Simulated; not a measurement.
# C4H8Cl4F4, PBE: a self-consistent calculation at fixed positions

Program: an electronic-structure code (development build), plane waves with its own PAW datasets. The cell is strained, with displaced atoms. It was generated, and needn't be a real material.

## Input

Lengths are in Å, energies in eV and positions fractional. Keys for the starting density, mixing and convergence are left out.

```yaml
crystal:
  lattice:
    - [6.867017, 4.105935, 0.011655]
    - [-6.915677, 4.18533, -0.024094]
    - [-1.584604, 0.002049, 4.884684]
  atoms:
    - { symbol: C, position: [0.530183, 0.350021, 0.347678] }
    - { symbol: C, position: [0.029455, 0.838882, 0.348273] }
    - { symbol: C, position: [0.072324, 0.271067, 0.6623] }
    - { symbol: C, position: [0.582059, 0.769344, 0.654821] }
    - { symbol: H, position: [0.37071, 0.21369, 0.286597] }
    - { symbol: H, position: [0.873629, 0.716157, 0.30182] }
    - { symbol: H, position: [0.982689, 0.122806, 0.68183] }
    - { symbol: H, position: [0.487075, 0.629141, 0.686961] }
    - { symbol: H, position: [0.569246, 0.31638, 0.579312] }
    - { symbol: H, position: [0.069686, 0.802223, 0.581035] }
    - { symbol: H, position: [0.049463, 0.334032, 0.436803] }
    - { symbol: H, position: [0.564431, 0.822595, 0.42181] }
    - { symbol: Cl, position: [0.66812, 0.307361, 0.169192] }
    - { symbol: Cl, position: [0.182113, 0.825599, 0.175011] }
    - { symbol: Cl, position: [0.062483, 0.431212, 0.829394] }
    - { symbol: Cl, position: [0.564906, 0.938279, 0.810852] }
    - { symbol: F, position: [0.04306, 0.033397, 0.262529] }
    - { symbol: F, position: [0.526194, 0.514817, 0.258168] }
    - { symbol: F, position: [0.266797, 0.282117, 0.733931] }
    - { symbol: F, position: [0.771576, 0.78033, 0.756001] }
kpoints:
  mp_grid: { grid: [3, 3, 4], shift: [0.0, 0.0, 0.5] }
magnetization:
  spin_polarized: false
scf:
  occupations: { method: gaussian, width: 0.0436 }
  lower_state_search: "off"
hamiltonian:
  pseudopotentials: { kind: paw }
  xc: pbe
basis:
  ecutwfc: 420
```

## Result

- Free energy: -8681.6462 eV per cell, -434.0823 eV per atom (its zero depends on the PAW datasets)
- Energy extrapolated to zero smearing: -8681.6462 eV per cell
- Valence electrons: 80
- k-points at the start of the run: 18
- Spin: not polarised

Electrons near each atom are the smooth valence density's integral over a sphere (radii in Å: C 1.06, H 0.66, Cl 1.28, F 0.96). The spheres may overlap, only waves up to 11 Å⁻¹ are summed, and the values aren't ionic charges.

| Atom | Electrons |
|---|---|
| C 1 | 4.79 |
| C 2 | 4.33 |
| C 3 | 4.45 |
| C 4 | 4.49 |
| H 5 | 0.71 |
| H 6 | 0.77 |
| H 7 | 0.90 |
| H 8 | 0.96 |
| H 9 | 0.82 |
| H 10 | 0.80 |
| H 11 | 0.82 |
| H 12 | 0.80 |
| Cl 13 | 6.33 |
| Cl 14 | 6.37 |
| Cl 15 | 6.34 |
| Cl 16 | 6.28 |
| F 17 | 6.72 |
| F 18 | 6.89 |
| F 19 | 6.74 |
| F 20 | 6.76 |

Long-wave Fourier components of the smooth valence density, as its integral over the cell times exp(-iG·r), in electrons:

| h k l | d, Å | Re | Im |
|---|---|---|---|
| 0 1 0 | 7.047 | 0.28 | -1.15 |
| 1 0 0 | 6.971 | -0.24 | -0.60 |
| 1 -1 0 | 6.560 | 17.5 | -0.51 |
| 0 0 1 | 4.889 | -2.64 | 0.37 |
| 1 -1 -1 | 4.663 | 15.9 | 0.10 |
| 0 1 1 | 4.361 | -0.75 | 0.02 |
| 1 0 -1 | 4.355 | 1.23 | -0.01 |
| 1 1 0 | 4.145 | 0.14 | -0.91 |
| 1 -2 0 | 3.888 | -1.03 | -0.07 |
| 2 -1 0 | 3.849 | -0.25 | -0.01 |
| 0 1 -1 | 3.743 | 0.58 | 0.26 |
| 1 0 1 | 3.724 | -0.92 | 1.15 |
| 1 -2 -1 | 3.546 | -0.18 | -1.16 |
| 0 2 0 | 3.523 | -9.71 | 19.3 |

This state isn't known to be the ground state.
